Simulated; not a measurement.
# Si2Zr4, a composed functional: a self-consistent calculation at fixed positions

Program: an electronic-structure code (development build), plane waves with its own PAW datasets. The cell is a slab in vacuum. It was generated, and needn't be a real material.

## Input

Lengths are in Å, energies in eV and positions fractional. Keys for the starting density, mixing and convergence are left out.

```yaml
crystal:
  lattice:
    - [5.314829, 0.0, 0.0]
    - [-1.111958, -5.457373, 0.0]
    - [0.0, 0.0, 19.63581188]
  atoms:
    - { symbol: Si, position: [0.906595, 0.098592, 0.44756352] }
    - { symbol: Si, position: [0.717508, 0.303307, 0.55513968] }
    - { symbol: Zr, position: [0.590152, 0.771236, 0.53504571] }
    - { symbol: Zr, position: [0.429939, 0.230147, 0.43288253] }
    - { symbol: Zr, position: [0.042554, 0.622654, 0.46782287] }
    - { symbol: Zr, position: [0.196079, 0.164945, 0.56711747] }
kpoints:
  mp_grid: { grid: [4, 4, 1], shift: [0.0, 0.0, 0.0] }
magnetization:
  spin_polarized: false
scf:
  occupations: { method: fermi_dirac }
  lower_state_search: "off"
hamiltonian:
  pseudopotentials: { kind: paw }
  xc: { exchange: r2scan, correlation: pbe }
efield:
  axis: 3
  dipole_correction: true
  amplitude: 0.005
basis:
  ecutwfc: 500
```

## Result

- Free energy: -18053.2007 eV per cell, -3008.8668 eV per atom (its zero depends on the PAW datasets)
- Energy extrapolated to zero smearing: -18053.0874 eV per cell
- Valence electrons: 56
- k-points at the start of the run: 10
- Spin: not polarised

Electrons near each atom are the smooth valence density's integral over a sphere (radii in Å: Si 1.40, Zr 1.40). The spheres may overlap, only waves up to 11 Å⁻¹ are summed, and the values aren't ionic charges.

| Atom | Electrons |
|---|---|
| Si 1 | 3.42 |
| Si 2 | 3.41 |
| Zr 3 | 9.87 |
| Zr 4 | 9.92 |
| Zr 5 | 9.87 |
| Zr 6 | 9.93 |

Long-wave Fourier components of the smooth valence density, as its integral over the cell times exp(-iG·r), in electrons:

| h k l | d, Å | Re | Im |
|---|---|---|---|
| 0 0 1 | 19.636 | -51.8 | 0.27 |
| 0 0 2 | 9.818 | 40.8 | -0.46 |
| 0 0 3 | 6.545 | -26.1 | 0.53 |
| 0 1 0 | 5.457 | 1.78 | -5.72 |
| 0 1 1 | 5.258 | -2.07 | 6.13 |
| 0 1 -1 | 5.258 | -0.50 | 2.38 |
| 1 0 0 | 5.208 | -2.35 | -5.71 |
| 1 0 1 | 5.034 | 1.96 | 5.19 |
| 1 0 -1 | 5.034 | 2.07 | 4.83 |
| 0 0 4 | 4.909 | 11.5 | -0.47 |
| 0 1 2 | 4.770 | 1.45 | -3.92 |
| 0 1 -2 | 4.770 | -1.49 | 3.11 |
| 1 0 2 | 4.601 | -0.86 | -3.07 |
| 1 0 -2 | 4.601 | -1.32 | -3.07 |

This state isn't known to be the ground state.
